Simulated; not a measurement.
# Sn3LaAu2, a composed functional: a self-consistent calculation at fixed positions

Program: an electronic-structure code (development build), plane waves with its own PAW datasets. The cell is a known structure type with other elements put in, then strained and with its atoms displaced. It was generated, and needn't be a real material.

## Input

Lengths are in Å, energies in eV and positions fractional. Keys for the starting density, mixing and convergence are left out.

```yaml
crystal:
  lattice:
    - [5.870656, -0.009494, -0.02659]
    - [-2.94355, 5.14575, 0.012557]
    - [-0.020885, -0.000669, 4.64678]
  atoms:
    - { symbol: Sn, position: [0.518618, 0.010432, 0.484037] }
    - { symbol: Sn, position: [0.491697, 0.495888, 0.473714] }
    - { symbol: Sn, position: [0.996049, 0.497172, 0.508694] }
    - { symbol: La, position: [0.995077, 0.023383, 0.01047] }
    - { symbol: Au, position: [0.353569, 0.678461, 0.968666] }
    - { symbol: Au, position: [0.665777, 0.323741, 0.987614] }
kpoints:
  mp_grid: { grid: [4, 4, 4], shift: [0.0, 0.0, 0.0] }
magnetization:
  spin_polarized: false
scf:
  occupations: { method: gaussian, width: 0.1532 }
  lower_state_search: "off"
hamiltonian:
  pseudopotentials: { kind: paw }
  xc: { exchange: pbe, correlation: pbe }
basis:
  ecutwfc: 420
```

## Result

- Free energy: -50622.6719 eV per cell, -8437.1120 eV per atom (its zero depends on the PAW datasets)
- Energy extrapolated to zero smearing: -50622.6516 eV per cell
- Valence electrons: 91
- k-points at the start of the run: 36
- Spin: not polarised

Electrons near each atom are the smooth valence density's integral over a sphere (radii in Å: Sn 1.40, La 1.40, Au 1.40). The spheres may overlap, only waves up to 11 Å⁻¹ are summed, and the values aren't ionic charges.

| Atom | Electrons |
|---|---|
| Sn 1 | 12.38 |
| Sn 2 | 12.37 |
| Sn 3 | 12.37 |
| La 4 | 8.15 |
| Au 5 | 17.94 |
| Au 6 | 17.96 |

Long-wave Fourier components of the smooth valence density, as its integral over the cell times exp(-iG·r), in electrons:

| h k l | d, Å | Re | Im |
|---|---|---|---|
| 0 1 0 | 5.141 | -18.1 | -2.24 |
| 1 -1 0 | 5.105 | -19.9 | 2.99 |
| 1 0 0 | 5.091 | -21.5 | 2.31 |
| 0 0 1 | 4.647 | 4.95 | 1.46 |
| 1 -1 -1 | 3.450 | 2.26 | 3.89 |
| 0 1 -1 | 3.448 | 3.95 | 1.95 |
| 0 1 1 | 3.447 | 0.88 | -1.67 |
| 1 0 -1 | 3.446 | -1.83 | -0.08 |
| 1 -1 1 | 3.423 | -0.33 | -2.35 |
| 1 0 1 | 3.418 | 0.50 | 0.88 |
| 1 -2 0 | 2.964 | 18.6 | -0.04 |
| 1 1 0 | 2.956 | 18.6 | -0.25 |
| 2 -1 0 | 2.935 | 18.3 | -4.05 |
| 0 2 0 | 2.571 | 11.5 | -1.01 |

This state isn't known to be the ground state.
